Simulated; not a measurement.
# Cs2SbAgV6, r2SCAN: a self-consistent calculation at fixed positions

Program: an electronic-structure code (development build), plane waves with its own PAW datasets. The cell is a known structure type with other elements put in, at an estimated volume. It was generated, and needn't be a real material.

## Input

Lengths are in Å, energies in eV and positions fractional. Keys for the starting density, mixing and convergence are left out.

```yaml
crystal:
  lattice:
    - [0.0, 4.86977, 4.86977]
    - [4.86977, 0.0, 4.86977]
    - [4.86977, 4.86977, 0.0]
  atoms:
    - { symbol: Cs, position: [0.25, 0.25, 0.25] }
    - { symbol: Cs, position: [0.75, 0.75, 0.75] }
    - { symbol: Sb, position: [0.0, 0.0, 0.0] }
    - { symbol: Ag, position: [0.5, 0.5, 0.5] }
    - { symbol: V, position: [0.75373, 0.24627, 0.24627] }
    - { symbol: V, position: [0.24627, 0.75373, 0.24627] }
    - { symbol: V, position: [0.24627, 0.75373, 0.75373] }
    - { symbol: V, position: [0.75373, 0.24627, 0.75373] }
    - { symbol: V, position: [0.24627, 0.24627, 0.75373] }
    - { symbol: V, position: [0.75373, 0.75373, 0.24627] }
kpoints:
  mp_grid: { grid: [3, 3, 3], shift: [0.0, 0.0, 0.0] }
magnetization:
  spin_polarized: false
scf:
  occupations: { method: fermi_dirac }
  lower_state_search: "off"
hamiltonian:
  pseudopotentials: { kind: paw }
  xc: r2scan
basis:
  ecutwfc: 500
```

## Result

- Free energy: -42957.0804 eV per cell, -4295.7080 eV per atom (its zero depends on the PAW datasets)
- Energy extrapolated to zero smearing: -42956.7786 eV per cell
- Valence electrons: 130
- k-points at the start of the run: 4
- Spin: not polarised

Electrons near each atom are the smooth valence density's integral over a sphere (radii in Å: Cs 1.40, Sb 1.40, Ag 1.40, V 1.40). The spheres may overlap, only waves up to 11 Å⁻¹ are summed, and the values aren't ionic charges.

| Atom | Electrons |
|---|---|
| Cs 1 | 6.74 |
| Cs 2 | 6.74 |
| Sb 3 | 14.03 |
| Ag 4 | 18.68 |
| V 5 | 11.99 |
| V 6 | 11.99 |
| V 7 | 11.99 |
| V 8 | 11.99 |
| V 9 | 11.99 |
| V 10 | 11.99 |

Long-wave Fourier components of the smooth valence density, as its integral over the cell times exp(-iG·r), in electrons:

| h k l | d, Å | Re | Im |
|---|---|---|---|
| 0 0 1 | 5.623 | -2.46 | 0.00 |
| 0 1 0 | 5.623 | -2.46 | 0.00 |
| 1 0 0 | 5.623 | -2.46 | 0.00 |
| 1 1 1 | 5.623 | -2.46 | 0.00 |
| 0 1 1 | 4.870 | 38.2 | 0.00 |
| 1 0 1 | 4.870 | 38.2 | 0.00 |
| 1 1 0 | 4.870 | 38.2 | 0.00 |
| 0 1 -1 | 3.443 | 13.2 | 0.00 |
| 1 0 -1 | 3.443 | 13.2 | 0.00 |
| 1 1 2 | 3.443 | 13.2 | 0.00 |
| 1 2 1 | 3.443 | 13.2 | 0.00 |
| 1 -1 0 | 3.443 | 13.2 | 0.00 |
| 2 1 1 | 3.443 | 13.2 | 0.00 |
| 0 1 2 | 2.937 | -4.07 | 0.00 |

This state isn't known to be the ground state.
